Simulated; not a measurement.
# Pt5Sr, PBE: a self-consistent calculation at fixed positions

Program: an electronic-structure code (development build), plane waves with its own PAW datasets. The cell is strained, with displaced atoms. It was generated, and needn't be a real material.

## Input

Lengths are in Å, energies in eV and positions fractional. Keys for the starting density, mixing and convergence are left out.

```yaml
crystal:
  lattice:
    - [5.576554, -0.08623, -0.133567]
    - [-2.862954, 4.910774, 0.193616]
    - [-0.108002, 0.118422, 4.455532]
  atoms:
    - { symbol: Pt, position: [0.51088, 0.969545, 0.493566] }
    - { symbol: Pt, position: [0.52184, 0.468755, 0.494675] }
    - { symbol: Pt, position: [0.03539, 0.512922, 0.473147] }
    - { symbol: Pt, position: [0.306396, 0.63295, 0.041408] }
    - { symbol: Pt, position: [0.644498, 0.359579, 0.98484] }
    - { symbol: Sr, position: [0.013446, 0.986816, 0.000526] }
kpoints:
  mp_grid: { grid: [4, 4, 4], shift: [0.5, 0.5, 0.0] }
magnetization:
  spin_polarized: false
scf:
  occupations: { method: fermi_dirac }
  lower_state_search: "off"
hamiltonian:
  pseudopotentials: { kind: paw }
  xc: pbe
basis:
  ecutwfc: 420
```

## Result

- Free energy: -66160.7902 eV per cell, -11026.7984 eV per atom (its zero depends on the PAW datasets)
- Energy extrapolated to zero smearing: -66160.6953 eV per cell
- Valence electrons: 100
- k-points at the start of the run: 32
- Spin: not polarised

Electrons near each atom are the smooth valence density's integral over a sphere (radii in Å: Pt 1.40, Sr 1.40). The spheres may overlap, only waves up to 11 Å⁻¹ are summed, and the values aren't ionic charges.

| Atom | Electrons |
|---|---|
| Pt 1 | 16.91 |
| Pt 2 | 17.10 |
| Pt 3 | 17.11 |
| Pt 4 | 17.12 |
| Pt 5 | 17.06 |
| Sr 6 | 8.05 |

Long-wave Fourier components of the smooth valence density, as its integral over the cell times exp(-iG·r), in electrons:

| h k l | d, Å | Re | Im |
|---|---|---|---|
| 1 -1 0 | 4.894 | -17.9 | -1.47 |
| 0 1 0 | 4.861 | -26.7 | 1.25 |
| 1 0 0 | 4.774 | -21.9 | -2.99 |
| 0 0 1 | 4.447 | -7.68 | -5.74 |
| 1 -1 -1 | 3.407 | 5.09 | -6.38 |
| 0 1 1 | 3.369 | 4.95 | 2.14 |
| 1 0 -1 | 3.279 | 10.0 | -0.98 |
| 1 0 1 | 3.230 | 1.83 | -2.39 |
| 0 1 -1 | 3.200 | -1.78 | -4.19 |
| 1 -1 1 | 3.187 | 12.6 | 0.17 |
| 1 -2 0 | 2.837 | 15.2 | 10.1 |
| 2 -1 0 | 2.785 | 14.1 | 9.55 |
| 1 1 0 | 2.767 | 13.7 | 5.80 |
| 1 -2 -1 | 2.470 | 26.9 | -4.43 |

This state isn't known to be the ground state.
